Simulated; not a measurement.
# P2Na6, r2SCAN: a self-consistent calculation at fixed positions

Program: an electronic-structure code (development build), plane waves with its own PAW datasets. The cell is strained, with displaced atoms. It was generated, and needn't be a real material. It carries a charge of -1 e.

## Input

Lengths are in Å, energies in eV and positions fractional. Keys for the starting density, mixing and convergence are left out.

```yaml
crystal:
  lattice:
    - [5.007305, -0.013157, -0.034267]
    - [-2.515047, 4.366987, -0.000367]
    - [-0.060531, -0.035696, 8.78759]
  atoms:
    - { symbol: P, position: [0.327039, 0.630604, 0.242572], spin: 0.125 }
    - { symbol: P, position: [0.640453, 0.327085, 0.752886], spin: 0.125 }
    - { symbol: Na, position: [0.020389, 0.012219, 0.270043], spin: 0.125 }
    - { symbol: Na, position: [0.006458, 0.003195, 0.735405], spin: 0.125 }
    - { symbol: Na, position: [0.312999, 0.64719, 0.585249], spin: 0.125 }
    - { symbol: Na, position: [0.67872, 0.345626, 0.084806], spin: 0.125 }
    - { symbol: Na, position: [0.339208, 0.667312, 0.914583], spin: 0.125 }
    - { symbol: Na, position: [0.648552, 0.325035, 0.407582], spin: 0.125 }
kpoints:
  mp_grid: { grid: [4, 4, 2], shift: [0.0, 0.0, 0.0] }
magnetization:
  spin_polarized: true
scf:
  occupations: { method: fermi_dirac, width: 0.0848 }
hamiltonian:
  pseudopotentials: { kind: paw }
  xc: r2scan
basis:
  ecutwfc: 500
total_charge: -1.0
```

## Result

- Free energy: -10448.8055 eV per cell, -1306.1007 eV per atom (its zero depends on the PAW datasets)
- Energy extrapolated to zero smearing: -10448.7873 eV per cell
- Valence electrons: 65
- k-points at the start of the run: 20
- Spin: collinear
- Total spin moment of the cell: about 0.9 μB

Electrons near each atom are the smooth valence density's integral over a sphere (radii in Å: P 1.39, Na 1.40). The spheres may overlap, only waves up to 11 Å⁻¹ are summed, and the values aren't ionic charges. The spin moments are the program's own, from other spheres that don't overlap.

| Atom | Electrons | Spin moment, μB |
|---|---|---|
| P 1 | 4.38 | 0.05 |
| P 2 | 4.37 | 0.05 |
| Na 3 | 8.37 | 0.03 |
| Na 4 | 8.36 | 0.03 |
| Na 5 | 8.29 | 0.02 |
| Na 6 | 8.31 | 0.02 |
| Na 7 | 8.30 | 0.02 |
| Na 8 | 8.30 | 0.02 |

Long-wave Fourier components of the smooth valence density, as the integral over the cell of the density times exp(-iG·r), in electrons:

| h k l | d, Å | Re | Im |
|---|---|---|---|
| 0 0 1 | 8.787 | -1.38 | -0.26 |
| 0 0 2 | 4.393 | -7.51 | 0.64 |
| 0 1 0 | 4.360 | -4.71 | -1.62 |
| 1 -1 0 | 4.352 | -1.73 | -0.59 |
| 1 0 0 | 4.332 | -3.26 | -2.13 |
| 0 1 -1 | 3.918 | 6.52 | 0.29 |
| 1 -1 -1 | 3.912 | 6.02 | 0.41 |
| 1 0 -1 | 3.910 | -9.33 | 1.16 |
| 0 1 1 | 3.893 | -10.3 | 1.32 |
| 1 -1 1 | 3.888 | -9.88 | 0.13 |
| 1 0 1 | 3.861 | 5.87 | 1.43 |
| 1 0 -2 | 3.110 | -16.7 | 2.24 |
| 0 1 -2 | 3.107 | -18.0 | -0.45 |
| 1 -1 -2 | 3.104 | -18.3 | -0.04 |

This state isn't known to be the ground state.
